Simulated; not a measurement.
# V4Fe4, r2SCAN: a self-consistent calculation at fixed positions

Program: an electronic-structure code (development build), plane waves with its own PAW datasets. The cell is disordered. It was generated, and needn't be a real material.

## Input

Lengths are in Å, energies in eV and positions fractional. Keys for the starting density, mixing and convergence are left out.

```yaml
crystal:
  lattice:
    - [5.682496, -0.660619, 0.229865]
    - [0.364655, 4.256913, -3.012901]
    - [-0.099045, 0.982936, 3.940047]
  atoms:
    - { symbol: V, position: [0.943265, 0.615027, 0.376226] }
    - { symbol: V, position: [0.438078, 0.155877, 0.173412] }
    - { symbol: V, position: [0.205147, 0.666488, 0.903085] }
    - { symbol: V, position: [0.854444, 0.045254, 0.266244] }
    - { symbol: Fe, position: [0.30061, 0.949637, 0.569825] }
    - { symbol: Fe, position: [0.681534, 0.433189, 0.707551] }
    - { symbol: Fe, position: [0.023472, 0.228241, 0.858079] }
    - { symbol: Fe, position: [0.533303, 0.624268, 0.254985] }
kpoints:
  mp_grid: { grid: [3, 4, 5], shift: [0.0, 0.5, 0.0] }
magnetization:
  spin_polarized: false
scf:
  occupations: { method: fermi_dirac }
  lower_state_search: "off"
hamiltonian:
  pseudopotentials: { kind: paw }
  xc: r2scan
basis:
  ecutwfc: 500
```

## Result

- Free energy: -29604.7007 eV per cell, -3700.5876 eV per atom (its zero depends on the PAW datasets)
- Energy extrapolated to zero smearing: -29604.5024 eV per cell
- Valence electrons: 116
- k-points at the start of the run: 30
- Spin: not polarised

Electrons near each atom are the smooth valence density's integral over a sphere (radii in Å: V 1.40, Fe 1.40). The spheres may overlap, only waves up to 11 Å⁻¹ are summed, and the values aren't ionic charges.

| Atom | Electrons |
|---|---|
| V 1 | 12.48 |
| V 2 | 12.32 |
| V 3 | 12.37 |
| V 4 | 12.30 |
| Fe 5 | 16.25 |
| Fe 6 | 15.93 |
| Fe 7 | 16.12 |
| Fe 8 | 16.13 |

Long-wave Fourier components of the smooth valence density, as the integral over the cell of the density times exp(-iG·r), in electrons:

| h k l | d, Å | Re | Im |
|---|---|---|---|
| 1 0 0 | 5.716 | -0.19 | -1.93 |
| 0 1 0 | 4.862 | -4.61 | -0.85 |
| 1 -1 0 | 3.811 | -5.50 | -10.6 |
| 0 0 1 | 3.782 | -2.85 | -4.44 |
| 0 1 -1 | 3.713 | -16.0 | -4.36 |
| 1 1 0 | 3.604 | 13.7 | -23.2 |
| 1 0 -1 | 3.203 | -4.68 | -17.1 |
| 1 -1 1 | 3.129 | 9.88 | 7.31 |
| 1 0 1 | 3.107 | 13.2 | 6.72 |
| 1 1 -1 | 3.098 | -15.7 | -0.22 |
| 2 0 0 | 2.858 | 7.56 | 4.69 |
| 0 1 1 | 2.566 | 6.97 | -14.5 |
| 2 -1 0 | 2.527 | -8.33 | 31.6 |
| 0 2 -1 | 2.502 | 8.29 | -7.59 |

This state isn't known to be the ground state. Spin polarisation was switched off, and a magnetic state may lie much lower.
